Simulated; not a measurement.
# TiCd, a composed functional: a self-consistent calculation at fixed positions

Program: an electronic-structure code (development build), plane waves with its own PAW datasets. The cell is a known structure type with other elements put in, at an estimated volume. It was generated, and needn't be a real material.

## Input

Lengths are in Å, energies in eV and positions fractional. Keys for the starting density, mixing and convergence are left out.

```yaml
crystal:
  lattice:
    - [0.0, 2.764841, 2.764841]
    - [2.764841, 0.0, 2.764841]
    - [2.764841, 2.764841, 0.0]
  atoms:
    - { symbol: Ti, position: [0.0, 0.0, 0.0] }
    - { symbol: Cd, position: [0.5, 0.5, 0.5] }
kpoints:
  mp_grid: { grid: [6, 6, 6], shift: [0.0, 0.0, 0.0] }
magnetization:
  spin_polarized: false
scf:
  occupations: { method: fermi_dirac }
  lower_state_search: "off"
hamiltonian:
  pseudopotentials: { kind: paw }
  xc: { exchange: r2scan, correlation: pbe }
basis:
  ecutwfc: 500
```

## Result

- Free energy: -10770.5183 eV per cell, -5385.2592 eV per atom (its zero depends on the PAW datasets)
- Energy extrapolated to zero smearing: -10770.4594 eV per cell
- Valence electrons: 32
- k-points at the start of the run: 16
- Spin: not polarised

Electrons near each atom are the smooth valence density's integral over a sphere (radii in Å: Ti 1.40, Cd 1.40). The spheres may overlap, only waves up to 11 Å⁻¹ are summed, and the values aren't ionic charges.

| Atom | Electrons |
|---|---|
| Ti 1 | 10.63 |
| Cd 2 | 19.01 |

Long-wave Fourier components of the smooth valence density, as its integral over the cell times exp(-iG·r), in electrons:

| h k l | d, Å | Re | Im |
|---|---|---|---|
| 0 0 1 | 3.193 | -6.46 | 0.00 |
| 0 1 0 | 3.193 | -6.46 | 0.00 |
| 1 0 0 | 3.193 | -6.46 | 0.00 |
| 1 1 1 | 3.193 | -6.46 | 0.00 |
| 0 1 1 | 2.765 | 19.3 | 0.00 |
| 1 0 1 | 2.765 | 19.3 | 0.00 |
| 1 1 0 | 2.765 | 19.3 | 0.00 |
| 0 1 -1 | 1.955 | 13.7 | 0.00 |
| 1 0 -1 | 1.955 | 13.7 | 0.00 |
| 1 1 2 | 1.955 | 13.7 | 0.00 |
| 1 2 1 | 1.955 | 13.7 | 0.00 |
| 1 -1 0 | 1.955 | 13.7 | 0.00 |
| 2 1 1 | 1.955 | 13.7 | 0.00 |
| 0 1 2 | 1.667 | -3.33 | 0.00 |

This state isn't known to be the ground state.
